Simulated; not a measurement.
# Ce2As2Cd2O2, LDA +U: a self-consistent calculation at fixed positions

Program: an electronic-structure code (development build), plane waves with its own PAW datasets. The cell is disordered. It was generated, and needn't be a real material.

## Input

Lengths are in Å, energies in eV and positions fractional. Keys for the starting density, mixing and convergence are left out.

```yaml
crystal:
  lattice:
    - [5.345954, 0.083909, 0.665018]
    - [0.170419, 5.701596, 0.211243]
    - [-0.629513, -0.454578, 5.2208]
  atoms:
    - { symbol: Ce, position: [0.832571, 0.105704, 0.423711] }
    - { symbol: Ce, position: [0.353045, 0.871038, 0.719946] }
    - { symbol: As, position: [0.726165, 0.606183, 0.413235] }
    - { symbol: As, position: [0.966412, 0.737606, 0.069519] }
    - { symbol: Cd, position: [0.10847, 0.405055, 0.794311] }
    - { symbol: Cd, position: [0.336057, 0.364013, 0.347775] }
    - { symbol: O, position: [0.152235, 0.135317, 0.070247] }
    - { symbol: O, position: [0.332657, 0.733138, 0.226498] }
kpoints:
  mp_grid: { grid: [4, 3, 4], shift: [0.5, 0.0, 0.0] }
magnetization:
  spin_polarized: false
scf:
  occupations: { method: fermi_dirac }
hamiltonian:
  pseudopotentials: { kind: paw }
  xc: lda
  hubbard:
    projectors: all-electron-ortho-atomic
    sites:
      - { species: Ce, l: f, u_eff: 3.81 }
      - { species: O, l: p, u_eff: 4.68 }
basis:
  ecutwfc: 420
```

## Result

- Free energy: -39680.2661 eV per cell, -4960.0333 eV per atom (its zero depends on the PAW datasets)
- Energy extrapolated to zero smearing: -39680.1032 eV per cell
- Valence electrons: 106
- k-points at the start of the run: 24
- Spin: not polarised

Electrons near each atom are the smooth valence density's integral over a sphere (radii in Å: Ce 1.40, As 1.40, Cd 1.40, O 0.95). The spheres may overlap, only waves up to 11 Å⁻¹ are summed, and the values aren't ionic charges.

| Atom | Electrons |
|---|---|
| Ce 1 | 9.43 |
| Ce 2 | 9.31 |
| As 3 | 14.26 |
| As 4 | 14.27 |
| Cd 5 | 19.08 |
| Cd 6 | 19.02 |
| O 7 | 5.65 |
| O 8 | 5.58 |

Eigenvalues of the Hubbard occupation matrices (for one spin):

- Ce 1 4f: 0.01 0.01 0.01 0.01 0.02 0.03 0.42
- Ce 2 4f: 0.01 0.01 0.01 0.01 0.01 0.03 0.47
- O 7 2p: 0.83 0.85 0.88
- O 8 2p: 0.73 0.87 0.89

Long-wave Fourier components of the smooth valence density, as its integral over the cell times exp(-iG·r), in electrons:

| h k l | d, Å | Re | Im |
|---|---|---|---|
| 0 1 0 | 5.693 | -21.4 | 0.41 |
| 1 0 0 | 5.381 | 14.9 | -19.0 |
| 0 0 1 | 5.271 | -7.94 | -13.2 |
| 1 1 0 | 4.012 | -19.0 | 6.06 |
| 0 1 -1 | 3.974 | 2.72 | 6.67 |
| 1 -1 0 | 3.817 | 14.5 | 6.11 |
| 1 0 1 | 3.775 | 26.5 | -0.68 |
| 0 1 1 | 3.769 | 11.4 | 10.5 |
| 1 0 -1 | 3.756 | 12.8 | -21.1 |
| 1 1 -1 | 3.245 | -15.5 | 15.6 |
| 1 -1 1 | 3.151 | -22.6 | -27.5 |
| 1 1 1 | 3.142 | 6.92 | -6.68 |
| 1 -1 -1 | 3.035 | 4.48 | 16.5 |
| 0 2 0 | 2.846 | -8.28 | 9.06 |

This state isn't known to be the ground state.
